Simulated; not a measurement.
# Cd3Nb, PBE: a self-consistent calculation at fixed positions

Program: an electronic-structure code (development build), plane waves with its own PAW datasets. The cell is disordered. It was generated, and needn't be a real material.

## Input

Lengths are in Å, energies in eV and positions fractional. Keys for the starting density, mixing and convergence are left out.

```yaml
crystal:
  lattice:
    - [5.166724, 0.12884, -0.099097]
    - [-0.320798, 4.091417, 0.147976]
    - [-0.133645, -0.004612, 3.967087]
  atoms:
    - { symbol: Cd, position: [0.857018, 0.805464, 0.67934] }
    - { symbol: Cd, position: [0.067598, 0.192522, 0.177201] }
    - { symbol: Cd, position: [0.472683, 0.77564, 0.179811] }
    - { symbol: Nb, position: [0.469678, 0.283689, 0.689652] }
kpoints:
  mp_grid: { grid: [4, 5, 5], shift: [0.0, 0.5, 0.5] }
magnetization:
  spin_polarized: false
scf:
  occupations: { method: fermi_dirac }
  lower_state_search: "off"
hamiltonian:
  pseudopotentials: { kind: paw }
  xc: pbe
basis:
  ecutwfc: 420
```

## Result

- Free energy: -29313.4362 eV per cell, -7328.3591 eV per atom (its zero depends on the PAW datasets)
- Energy extrapolated to zero smearing: -29313.3847 eV per cell
- Valence electrons: 73
- k-points at the start of the run: 51
- Spin: not polarised

Electrons near each atom are the smooth valence density's integral over a sphere (radii in Å: Cd 1.40, Nb 1.40). The spheres may overlap, only waves up to 11 Å⁻¹ are summed, and the values aren't ionic charges.

| Atom | Electrons |
|---|---|
| Cd 1 | 18.90 |
| Cd 2 | 18.87 |
| Cd 3 | 19.02 |
| Nb 4 | 11.21 |

Long-wave Fourier components of the smooth valence density, as its integral over the cell times exp(-iG·r), in electrons:

| h k l | d, Å | Re | Im |
|---|---|---|---|
| 1 0 0 | 5.155 | -0.64 | 1.49 |
| 0 1 0 | 4.098 | 11.7 | 7.05 |
| 0 0 1 | 3.961 | 3.66 | -6.01 |
| 1 -1 0 | 3.293 | 21.8 | 12.2 |
| 1 0 -1 | 3.221 | 14.6 | -10.2 |
| 1 1 0 | 3.130 | -7.78 | -8.86 |
| 1 0 1 | 3.067 | -17.0 | -5.14 |
| 0 1 1 | 2.899 | -3.10 | -6.13 |
| 0 1 -1 | 2.800 | 6.11 | 0.29 |
| 1 -1 -1 | 2.611 | -30.0 | 3.94 |
| 2 0 0 | 2.578 | 21.7 | 8.78 |
| 1 1 -1 | 2.461 | 36.6 | -11.3 |
| 1 -1 1 | 2.460 | 21.4 | 19.3 |
| 1 1 1 | 2.450 | -31.9 | -20.8 |

This state isn't known to be the ground state.
